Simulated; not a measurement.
# CaF6Pd, PBE: a self-consistent calculation at fixed positions

Program: an electronic-structure code (development build), plane waves with its own PAW datasets. The cell matches entry 1537399 of the Crystallography Open Database, at 1.028 times its volume per atom.

## Input

Lengths are in Å, energies in eV and positions fractional. Keys for the starting density, mixing and convergence are left out.

```yaml
crystal:
  lattice:
    - [2.618747, 4.535802, 0.0]
    - [-2.618747, 4.535802, 0.0]
    - [-2.618747, 1.511931, 4.907835]
  atoms:
    - { symbol: Ca, position: [0.5, 0.0, 0.5] }
    - { symbol: F, position: [0.249, 0.846, 0.79] }
    - { symbol: F, position: [0.905, 0.459, 0.79] }
    - { symbol: F, position: [0.636, 0.115, 0.79] }
    - { symbol: F, position: [0.751, 0.154, 0.21] }
    - { symbol: F, position: [0.095, 0.541, 0.21] }
    - { symbol: F, position: [0.364, 0.885, 0.21] }
    - { symbol: Pd, position: [0.0, 0.0, 0.0] }
kpoints:
  mp_grid: { grid: [4, 5, 4], shift: [0.5, 0.0, 0.5] }
magnetization:
  spin_polarized: false
scf:
  occupations: { method: fermi_dirac, width: 0.0762 }
  lower_state_search: "off"
hamiltonian:
  pseudopotentials: { kind: paw }
  xc: pbe
basis:
  ecutwfc: 420
```

## Result

- Free energy: -13641.5161 eV per cell, -1705.1895 eV per atom (its zero depends on the PAW datasets)
- Energy extrapolated to zero smearing: -13641.5161 eV per cell
- Valence electrons: 70
- k-points at the start of the run: 40
- Spin: not polarised

Electrons near each atom are the smooth valence density's integral over a sphere (radii in Å: Ca 1.40, F 0.96, Pd 1.40). The spheres may overlap, only waves up to 11 Å⁻¹ are summed, and the values aren't ionic charges.

| Atom | Electrons |
|---|---|
| Ca 1 | 8.59 |
| F 2 | 6.71 |
| F 3 | 6.71 |
| F 4 | 6.71 |
| F 5 | 6.71 |
| F 6 | 6.71 |
| F 7 | 6.71 |
| Pd 8 | 18.14 |

Long-wave Fourier components of the smooth valence density, as its integral over the cell times exp(-iG·r), in electrons:

| h k l | d, Å | Re | Im |
|---|---|---|---|
| 0 0 1 | 4.908 | 16.8 | 0.00 |
| 0 1 1 | 4.335 | 9.04 | 0.00 |
| 1 0 0 | 4.335 | 9.04 | 0.00 |
| 1 1 0 | 4.335 | 9.04 | 0.00 |
| 0 1 0 | 3.862 | 24.1 | 0.00 |
| 1 0 -1 | 3.862 | 24.1 | 0.00 |
| 1 1 1 | 3.862 | 24.1 | 0.00 |
| 0 1 2 | 2.858 | 13.4 | 0.00 |
| 1 0 1 | 2.858 | 13.4 | 0.00 |
| 1 1 -1 | 2.858 | 13.4 | 0.00 |
| 1 -1 -1 | 2.619 | 0.74 | 0.00 |
| 1 2 1 | 2.619 | 0.74 | 0.00 |
| 2 1 0 | 2.619 | 0.74 | 0.00 |
| 1 0 -2 | 2.470 | 4.72 | 0.00 |

This state isn't known to be the ground state.
